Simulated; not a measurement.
# Zr2S2Ge2, r2SCAN: a self-consistent calculation at fixed positions

Program: an electronic-structure code (development build), plane waves with its own PAW datasets. The cell is a slab in vacuum. It was generated, and needn't be a real material.

## Input

Lengths are in Å, energies in eV and positions fractional. Keys for the starting density, mixing and convergence are left out.

```yaml
crystal:
  lattice:
    - [16.347577, 0.0, 0.0]
    - [0.029278, 3.652692, 0.0]
    - [0.0, 0.0, 18.73952081]
  atoms:
    - { symbol: Zr, position: [0.326723, 0.064677, 0.48669972] }
    - { symbol: Zr, position: [0.532976, 0.49906, 0.54641316] }
    - { symbol: S, position: [0.481159, 0.069626, 0.45358684] }
    - { symbol: S, position: [0.84806, 0.480442, 0.47770747] }
    - { symbol: Ge, position: [0.677077, 0.012836, 0.51162888] }
    - { symbol: Ge, position: [0.1705, 0.446612, 0.53271526] }
kpoints:
  mp_grid: { grid: [2, 5, 1], shift: [0.0, 0.0, 0.0] }
magnetization:
  spin_polarized: false
scf:
  occupations: { method: fermi_dirac, width: 0.0537 }
  lower_state_search: "off"
hamiltonian:
  pseudopotentials: { kind: paw }
  xc: r2scan
efield:
  axis: 3
  dipole_correction: true
  amplitude: -0.234
basis:
  ecutwfc: 500
```

## Result

- Free energy: -18799.0560 eV per cell, -3133.1760 eV per atom (its zero depends on the PAW datasets)
- Energy extrapolated to zero smearing: -18798.9814 eV per cell
- Valence electrons: 64
- k-points at the start of the run: 6
- Spin: not polarised

Electrons near each atom are the smooth valence density's integral over a sphere (radii in Å: Zr 1.40, S 1.32, Ge 1.40). The spheres may overlap, only waves up to 11 Å⁻¹ are summed, and the values aren't ionic charges.

| Atom | Electrons |
|---|---|
| Zr 1 | 9.69 |
| Zr 2 | 9.78 |
| S 3 | 5.33 |
| S 4 | 4.76 |
| Ge 5 | 12.37 |
| Ge 6 | 12.40 |

Long-wave Fourier components of the smooth valence density, as the integral over the cell of the density times exp(-iG·r), in electrons:

| h k l | d, Å | Re | Im |
|---|---|---|---|
| 0 0 1 | 18.739 | -61.7 | 3.76 |
| 1 0 0 | 16.347 | -18.5 | -3.43 |
| 1 0 1 | 12.319 | 18.1 | 2.56 |
| 1 0 -1 | 12.319 | 16.9 | 3.90 |
| 0 0 2 | 9.370 | 55.2 | -6.99 |
| 2 0 0 | 8.174 | -7.97 | -10.5 |
| 1 0 2 | 8.129 | -16.1 | -1.54 |
| 1 0 -2 | 8.129 | -13.8 | -3.79 |
| 2 0 1 | 7.492 | 14.2 | 10.1 |
| 2 0 -1 | 7.492 | 2.50 | 10.4 |
| 0 0 3 | 6.247 | -46.1 | 9.40 |
| 2 0 2 | 6.159 | -20.2 | -8.99 |
| 2 0 -2 | 6.159 | 1.62 | -9.71 |
| 1 0 3 | 5.835 | 13.0 | 0.55 |

This state isn't known to be the ground state.
